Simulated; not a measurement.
# Pt4P8, a composed functional: a self-consistent calculation at fixed positions

Program: an electronic-structure code (development build), plane waves with its own PAW datasets. The cell is strained, with displaced atoms. It was generated, and needn't be a real material.

## Input

Lengths are in Å, energies in eV and positions fractional. Keys for the starting density, mixing and convergence are left out.

```yaml
crystal:
  lattice:
    - [5.714349, -0.066518, -0.007601]
    - [-0.066518, 5.72462, -0.014867]
    - [-0.007601, -0.014867, 5.606755]
  atoms:
    - { symbol: Pt, position: [0.977025, 0.995563, 0.013816] }
    - { symbol: Pt, position: [0.522842, 0.998119, 0.538179] }
    - { symbol: Pt, position: [0.506828, 0.482092, 0.997556] }
    - { symbol: Pt, position: [0.010716, 0.492314, 0.464578] }
    - { symbol: P, position: [0.382759, 0.346567, 0.385169] }
    - { symbol: P, position: [0.12079, 0.598878, 0.886334] }
    - { symbol: P, position: [0.883227, 0.13625, 0.580124] }
    - { symbol: P, position: [0.607919, 0.929535, 0.095501] }
    - { symbol: P, position: [0.554451, 0.606076, 0.59076] }
    - { symbol: P, position: [0.907607, 0.379397, 0.164493] }
    - { symbol: P, position: [0.108833, 0.922368, 0.406472] }
    - { symbol: P, position: [0.41003, 0.123013, 0.912589] }
kpoints:
  mp_grid: { grid: [3, 3, 3], shift: [0.5, 0.0, 0.0] }
magnetization:
  spin_polarized: false
scf:
  occupations: { method: gaussian, width: 0.0214 }
  lower_state_search: "off"
hamiltonian:
  pseudopotentials: { kind: paw }
  xc:
    exchange: { pbe: { weight: 1.0, kappa: 1.015, mu: 0.2531 } }
    correlation: lda
basis:
  ecutwfc: 420
```

## Result

- Free energy: -56920.6756 eV per cell, -4743.3896 eV per atom (its zero depends on the PAW datasets)
- Energy extrapolated to zero smearing: -56920.6756 eV per cell
- Valence electrons: 112
- k-points at the start of the run: 14
- Spin: not polarised

Electrons near each atom are the smooth valence density's integral over a sphere (radii in Å: Pt 1.40, P 1.39). The spheres may overlap, only waves up to 11 Å⁻¹ are summed, and the values aren't ionic charges.

| Atom | Electrons |
|---|---|
| Pt 1 | 17.38 |
| Pt 2 | 17.62 |
| Pt 3 | 17.43 |
| Pt 4 | 17.86 |
| P 5 | 5.22 |
| P 6 | 4.75 |
| P 7 | 5.45 |
| P 8 | 5.41 |
| P 9 | 5.02 |
| P 10 | 6.11 |
| P 11 | 5.05 |
| P 12 | 5.65 |

Long-wave Fourier components of the smooth valence density, as its integral over the cell times exp(-iG·r), in electrons:

| h k l | d, Å | Re | Im |
|---|---|---|---|
| 0 1 0 | 5.723 | 1.09 | -5.06 |
| 1 0 0 | 5.713 | -0.83 | 2.82 |
| 0 0 1 | 5.607 | -0.39 | -2.44 |
| 1 -1 0 | 4.091 | -1.00 | 4.30 |
| 0 1 -1 | 4.016 | 2.31 | -4.12 |
| 1 0 -1 | 4.007 | -1.51 | 9.84 |
| 1 1 0 | 3.997 | -0.12 | 6.03 |
| 1 0 1 | 3.996 | -1.07 | -6.93 |
| 0 1 1 | 3.995 | -1.31 | 3.96 |
| 1 -1 1 | 3.308 | 37.6 | -4.86 |
| 1 -1 -1 | 3.302 | 38.5 | -2.68 |
| 1 1 -1 | 3.263 | 38.3 | 2.99 |
| 1 1 1 | 3.246 | 36.3 | 2.78 |
| 0 2 0 | 2.862 | 43.6 | 3.63 |

This state isn't known to be the ground state.
